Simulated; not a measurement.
# CoSe4Cu2Hg, r2SCAN: a self-consistent calculation at fixed positions

Program: an electronic-structure code (development build), plane waves with its own PAW datasets. The cell is a known structure type with other elements put in, at an estimated volume. It was generated, and needn't be a real material.

## Input

Lengths are in Å, energies in eV and positions fractional. Keys for the starting density, mixing and convergence are left out.

```yaml
crystal:
  lattice:
    - [0.0, 5.590486, 0.0]
    - [5.590486, 0.0, 0.0]
    - [2.795243, 2.795243, -5.475536]
  atoms:
    - { symbol: Co, position: [0.5, 0.5, 0.0] }
    - { symbol: Se, position: [0.3973, 0.3973, 0.7236] }
    - { symbol: Se, position: [0.6027, 0.1209, 0.2764] }
    - { symbol: Se, position: [0.8791, 0.8791, 0.7236] }
    - { symbol: Se, position: [0.1209, 0.6027, 0.2764] }
    - { symbol: Cu, position: [0.75, 0.25, 0.5] }
    - { symbol: Cu, position: [0.25, 0.75, 0.5] }
    - { symbol: Hg, position: [0.0, 0.0, 0.0] }
kpoints:
  mp_grid: { grid: [4, 4, 4], shift: [0.0, 0.0, 0.0] }
magnetization:
  spin_polarized: true
  magnetic_field: -4.73
scf:
  occupations: { method: methfessel_paxton, width: 0.0486 }
hamiltonian:
  pseudopotentials: { kind: paw }
  xc: r2scan
basis:
  ecutwfc: 500
```

## Result

- Free energy: -54135.7317 eV per cell, -6766.9665 eV per atom (its zero depends on the PAW datasets)
- Energy extrapolated to zero smearing: -54135.7320 eV per cell
- Valence electrons: 139
- k-points at the start of the run: 13
- Spin: collinear
- Total spin moment of the cell: about -2.3 μB

Electrons near each atom are the smooth valence density's integral over a sphere (radii in Å: Co 1.39, Se 1.40, Cu 1.40, Hg 1.40). The spheres may overlap, only waves up to 11 Å⁻¹ are summed, and the values aren't ionic charges. The spin moments are the program's own, from other spheres that don't overlap.

| Atom | Electrons | Spin moment, μB |
|---|---|---|
| Co 1 | 16.28 | -2.24 |
| Se 2 | 15.20 | 0.00 |
| Se 3 | 15.20 | 0.00 |
| Se 4 | 15.20 | 0.00 |
| Se 5 | 15.20 | 0.00 |
| Cu 6 | 18.79 | 0.06 |
| Cu 7 | 18.79 | 0.06 |
| Hg 8 | 18.73 | 0.00 |

Long-wave Fourier components of the smooth valence density, as its integral over the cell times exp(-iG·r), in electrons:

| h k l | d, Å | Re | Im |
|---|---|---|---|
| 0 0 1 | 5.476 | -11.6 | 0.00 |
| 0 1 0 | 4.979 | -0.41 | 0.00 |
| 0 1 1 | 4.979 | -0.41 | 0.00 |
| 1 0 0 | 4.979 | -0.41 | 0.00 |
| 1 0 1 | 4.979 | -0.41 | 0.00 |
| 1 1 1 | 3.953 | -3.06 | 0.00 |
| 1 -1 0 | 3.953 | -3.06 | 0.00 |
| 1 1 0 | 3.205 | 55.9 | 44.6 |
| 1 1 2 | 3.205 | 55.9 | -44.6 |
| 1 -1 1 | 3.205 | 55.9 | 44.6 |
| 1 -1 -1 | 3.205 | 55.9 | -44.6 |
| 0 1 2 | 3.057 | 2.24 | 0.00 |
| 0 1 -1 | 3.057 | 2.24 | 0.00 |
| 1 0 2 | 3.057 | 2.24 | 0.00 |

This state isn't known to be the ground state.
